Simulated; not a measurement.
# O2Sr2Ti4, PBE: a self-consistent calculation at fixed positions

Program: an electronic-structure code (development build), plane waves with its own PAW datasets. The cell is a known structure type with other elements put in, then strained and with its atoms displaced. It was generated, and needn't be a real material.

## Input

Lengths are in Å, energies in eV and positions fractional. Keys for the starting density, mixing and convergence are left out.

```yaml
crystal:
  lattice:
    - [2.694334, 4.418214, 0.035157]
    - [2.700597, -4.421933, -0.120904]
    - [0.108237, -0.116983, -6.493903]
  atoms:
    - { symbol: O, position: [0.748571, 0.238051, 0.992425] }
    - { symbol: O, position: [0.232251, 0.756744, 0.009222] }
    - { symbol: Sr, position: [0.017882, 0.002653, 0.494848] }
    - { symbol: Ti, position: [0.336231, 0.66254, 0.740358] }
    - { symbol: Ti, position: [0.660218, 0.334224, 0.744708] }
    - { symbol: Ti, position: [0.664245, 0.353792, 0.261561] }
    - { symbol: Ti, position: [0.345117, 0.666519, 0.252] }
    - { symbol: Sr, position: [0.987245, 0.009596, 0.005653] }
kpoints:
  mp_grid: { grid: [4, 4, 3], shift: [0.0, 0.5, 0.5] }
magnetization:
  spin_polarized: false
scf:
  occupations: { method: fermi_dirac }
  lower_state_search: "off"
hamiltonian:
  pseudopotentials: { kind: paw }
  xc: pbe
basis:
  ecutwfc: 420
```

## Result

- Free energy: -18221.2300 eV per cell, -2277.6537 eV per atom (its zero depends on the PAW datasets)
- Energy extrapolated to zero smearing: -18221.0642 eV per cell
- Valence electrons: 80
- k-points at the start of the run: 24
- Spin: not polarised

Electrons near each atom are the smooth valence density's integral over a sphere (radii in Å: O 0.95, Sr 1.40, Ti 1.40). The spheres may overlap, only waves up to 11 Å⁻¹ are summed, and the values aren't ionic charges.

| Atom | Electrons |
|---|---|
| O 1 | 5.82 |
| O 2 | 5.78 |
| Sr 3 | 8.20 |
| Ti 4 | 10.84 |
| Ti 5 | 11.25 |
| Ti 6 | 10.85 |
| Ti 7 | 11.24 |
| Sr 8 | 8.47 |

Long-wave Fourier components of the smooth valence density, as its integral over the cell times exp(-iG·r), in electrons:

| h k l | d, Å | Re | Im |
|---|---|---|---|
| 0 0 1 | 6.488 | 9.28 | -0.62 |
| 0 1 0 | 4.604 | -5.86 | 0.04 |
| 1 0 0 | 4.602 | -5.90 | 0.00 |
| 1 -1 0 | 4.418 | -12.9 | -0.41 |
| 0 1 1 | 3.840 | 2.76 | 0.25 |
| 1 0 1 | 3.770 | 1.17 | 0.72 |
| 1 0 -1 | 3.737 | 1.59 | 1.12 |
| 1 -1 -1 | 3.714 | -8.89 | 2.55 |
| 0 1 -1 | 3.675 | 0.22 | -0.35 |
| 1 -1 1 | 3.593 | -9.21 | -0.15 |
| 0 0 2 | 3.244 | -11.2 | -0.26 |
| 0 1 2 | 2.712 | 24.8 | -0.79 |
| 1 1 0 | 2.696 | 42.7 | -0.74 |
| 1 0 2 | 2.663 | 20.5 | -0.21 |

This state isn't known to be the ground state.
